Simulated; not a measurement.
# ZnO5BN3Bi, a composed functional: a self-consistent calculation at fixed positions

Program: an electronic-structure code (development build), plane waves with its own PAW datasets. The cell is a crystal's, with a point defect. It was generated, and needn't be a real material.

## Input

Lengths are in Å, energies in eV and positions fractional. Keys for the starting density, mixing and convergence are left out.

```yaml
crystal:
  lattice:
    - [3.943071, 2.357528, 3.015826]
    - [-3.881331, 2.209564, 3.045165]
    - [-0.09727, -4.468218, 2.959779]
  atoms:
    - { symbol: Zn, position: [0.090213, 0.092736, 0.087375] }
    - { symbol: O, position: [0.295841, 0.176165, 0.663149] }
    - { symbol: O, position: [0.666067, 0.292307, 0.175561] }
    - { symbol: B, position: [0.180795, 0.664394, 0.293034] }
    - { symbol: O, position: [0.902011, 0.201908, 0.702855] }
    - { symbol: O, position: [0.700895, 0.898934, 0.202457] }
    - { symbol: O, position: [0.202085, 0.699978, 0.897685] }
    - { symbol: "N", position: [0.082463, 0.125026, 0.578115] }
    - { symbol: "N", position: [0.581019, 0.080575, 0.12804] }
    - { symbol: "N", position: [0.128377, 0.582592, 0.078055] }
    - { symbol: Bi, position: [0.624924, 0.624761, 0.626047] }
kpoints:
  mp_grid: { grid: [4, 4, 4], shift: [0.5, 0.0, 0.0] }
magnetization:
  spin_polarized: false
scf:
  occupations: { method: fermi_dirac }
  lower_state_search: "off"
hamiltonian:
  pseudopotentials: { kind: paw }
  xc: { exchange: slater, correlation: lyp }
basis:
  ecutwfc: 420
```

## Result

- Free energy: -19158.2643 eV per cell, -1741.6604 eV per atom (its zero depends on the PAW datasets)
- Energy extrapolated to zero smearing: -19158.1936 eV per cell
- Valence electrons: 75
- k-points at the start of the run: 32
- Spin: not polarised

Electrons near each atom are the smooth valence density's integral over a sphere (radii in Å: Zn 1.40, O 0.95, B 1.15, N 1.02, Bi 1.40). The spheres may overlap, only waves up to 11 Å⁻¹ are summed, and the values aren't ionic charges.

| Atom | Electrons |
|---|---|
| Zn 1 | 10.80 |
| O 2 | 5.86 |
| O 3 | 5.89 |
| B 4 | 3.58 |
| O 5 | 5.77 |
| O 6 | 5.88 |
| O 7 | 5.88 |
| N 8 | 5.79 |
| N 9 | 6.01 |
| N 10 | 5.80 |
| Bi 11 | 12.42 |

Long-wave Fourier components of the smooth valence density, as its integral over the cell times exp(-iG·r), in electrons:

| h k l | d, Å | Re | Im |
|---|---|---|---|
| 1 0 0 | 5.480 | 4.52 | -0.02 |
| 0 1 0 | 5.402 | 7.45 | -5.24 |
| 0 0 1 | 5.347 | 7.03 | 0.61 |
| 1 0 -1 | 3.965 | 3.65 | -7.10 |
| 1 -1 0 | 3.910 | 8.78 | 4.88 |
| 0 1 -1 | 3.837 | 7.67 | 6.96 |
| 1 1 0 | 3.787 | 6.82 | -10.3 |
| 0 1 1 | 3.765 | 5.08 | -8.56 |
| 1 0 1 | 3.703 | 11.8 | -6.97 |
| 1 -1 -1 | 3.210 | -11.9 | -7.76 |
| 1 1 -1 | 3.182 | -8.16 | 9.91 |
| 1 -1 1 | 3.105 | -11.6 | 8.13 |
| 1 1 1 | 3.006 | 17.0 | 10.9 |
| 2 0 0 | 2.740 | -5.09 | -24.7 |

This state isn't known to be the ground state.
